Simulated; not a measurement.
# Pd3LaGe, r2SCAN: a self-consistent calculation at fixed positions

Program: an electronic-structure code (development build), plane waves with its own PAW datasets. The cell is a known structure type with other elements put in, then strained and with its atoms displaced. It was generated, and needn't be a real material.

## Input

Lengths are in Å, energies in eV and positions fractional. Keys for the starting density, mixing and convergence are left out.

```yaml
crystal:
  lattice:
    - [4.36415, -0.100048, 0.029152]
    - [-0.100048, 4.19248, -0.010784]
    - [0.029152, -0.010784, 4.260493]
  atoms:
    - { symbol: Pd, position: [0.001041, 0.502216, 0.504488] }
    - { symbol: Pd, position: [0.494769, 0.996349, 0.495117] }
    - { symbol: Pd, position: [0.501502, 0.503796, 0.009811] }
    - { symbol: La, position: [0.996048, 0.001667, 0.003372] }
    - { symbol: Ge, position: [0.502002, 0.501529, 0.498531] }
kpoints:
  mp_grid: { grid: [4, 4, 4], shift: [0.0, 0.5, 0.5] }
magnetization:
  spin_polarized: false
scf:
  occupations: { method: gaussian, width: 0.0317 }
  lower_state_search: "off"
hamiltonian:
  pseudopotentials: { kind: paw }
  xc: r2scan
basis:
  ecutwfc: 500
```

## Result

- Free energy: -31523.2353 eV per cell, -6304.6471 eV per atom (its zero depends on the PAW datasets)
- Energy extrapolated to zero smearing: -31523.2344 eV per cell
- Valence electrons: 79
- k-points at the start of the run: 32
- Spin: not polarised

Electrons near each atom are the smooth valence density's integral over a sphere (radii in Å: Pd 1.40, La 1.40, Ge 1.40). The spheres may overlap, only waves up to 11 Å⁻¹ are summed, and the values aren't ionic charges.

| Atom | Electrons |
|---|---|
| Pd 1 | 17.93 |
| Pd 2 | 18.12 |
| Pd 3 | 18.05 |
| La 4 | 8.37 |
| Ge 5 | 15.51 |

Long-wave Fourier components of the smooth valence density, as its integral over the cell times exp(-iG·r), in electrons:

| h k l | d, Å | Re | Im |
|---|---|---|---|
| 1 0 0 | 4.360 | -19.5 | -0.13 |
| 0 0 1 | 4.260 | -19.5 | -1.17 |
| 0 1 0 | 4.189 | -19.4 | 0.91 |
| 1 -1 0 | 3.094 | 2.07 | 0.08 |
| 1 0 1 | 3.068 | 2.04 | 2.01 |
| 1 0 -1 | 3.027 | 1.99 | -0.88 |
| 0 1 -1 | 2.994 | 1.98 | -0.33 |
| 0 1 1 | 2.980 | 2.00 | -0.25 |
| 1 1 0 | 2.953 | 1.92 | -0.96 |
| 1 -1 1 | 2.519 | 23.9 | -0.30 |
| 1 -1 -1 | 2.488 | 23.5 | 1.16 |
| 1 1 1 | 2.433 | 22.8 | -0.46 |
| 1 1 -1 | 2.420 | 22.7 | 0.95 |
| 2 0 0 | 2.180 | 34.7 | 0.18 |

This state isn't known to be the ground state.
